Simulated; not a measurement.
# TlOHF, a composed functional: a self-consistent calculation at fixed positions

Program: an electronic-structure code (development build), plane waves with its own PAW datasets. The system is an isolated atom, molecule or cluster in a periodic box.

## Input

Lengths are in Å, energies in eV and positions fractional. Keys for the starting density, mixing and convergence are left out.

```yaml
crystal:
  lattice:
    - [14.457397, 0.0, 0.0]
    - [0.0, 14.457397, 0.0]
    - [0.0, 0.0, 14.457397]
  atoms:
    - { symbol: Tl, position: [0.5, 0.5, 0.5], spin: 0.3333 }
    - { symbol: O, position: [0.5, 0.5, 0.65098507], spin: 0.3333 }
    - { symbol: H, position: [0.5, 0.560868495, 0.679344255] }
    - { symbol: F, position: [0.5, 0.5, 0.367489789], spin: 0.3333 }
kpoints:
  mp_grid: { grid: [1, 1, 1], shift: [0.0, 0.0, 0.0] }
magnetization:
  spin_polarized: true
scf:
  occupations: { method: fermi_dirac }
hamiltonian:
  pseudopotentials: { kind: paw }
  xc:
    exchange: { pbe: { weight: 1.0, kappa: 1.044, mu: 0.2645 } }
    correlation: lyp
basis:
  ecutwfc: 420
```

## Result

- Free energy: -12912.9452 eV per cell, -3228.2363 eV per atom (its zero depends on the PAW datasets)
- Energy extrapolated to zero smearing: -12912.9353 eV per cell
- Valence electrons: 27
- k-points at the start of the run: 1
- Spin: collinear
- Total spin moment of the cell: about 1.0 μB

Electrons near each atom are the smooth valence density's integral over a sphere (radii in Å: Tl 1.40, O 0.95, H 0.66, F 0.96). The spheres may overlap, only waves up to 11 Å⁻¹ are summed, and the values aren't ionic charges. The spin moments are the program's own, from other spheres that don't overlap.

| Atom | Electrons | Spin moment, μB |
|---|---|---|
| Tl 1 | 11.38 | 0.10 |
| O 2 | 5.69 | 0.15 |
| H 3 | 1.04 | 0.00 |
| F 4 | 6.68 | 0.19 |

Long-wave Fourier components of the smooth valence density, as its integral over the cell times exp(-iG·r), in electrons:

| h k l | d, Å | Re | Im |
|---|---|---|---|
| 0 0 1 | 14.457 | -20.9 | 0.52 |
| 0 1 0 | 14.457 | -26.4 | 0.27 |
| 1 0 0 | 14.457 | -26.4 | 0.00 |
| 0 1 1 | 10.223 | 20.2 | -0.58 |
| 0 1 -1 | 10.223 | 20.6 | 0.32 |
| 1 0 1 | 10.223 | 20.4 | -0.48 |
| 1 0 -1 | 10.223 | 20.4 | 0.48 |
| 1 1 0 | 10.223 | 25.8 | -0.27 |
| 1 -1 0 | 10.223 | 25.8 | 0.27 |
| 1 1 1 | 8.347 | -19.7 | 0.54 |
| 1 1 -1 | 8.347 | -20.2 | -0.28 |
| 1 -1 1 | 8.347 | -20.2 | 0.28 |
| 1 -1 -1 | 8.347 | -19.7 | -0.54 |
| 0 0 2 | 7.229 | 7.86 | 0.58 |

This state isn't known to be the ground state.
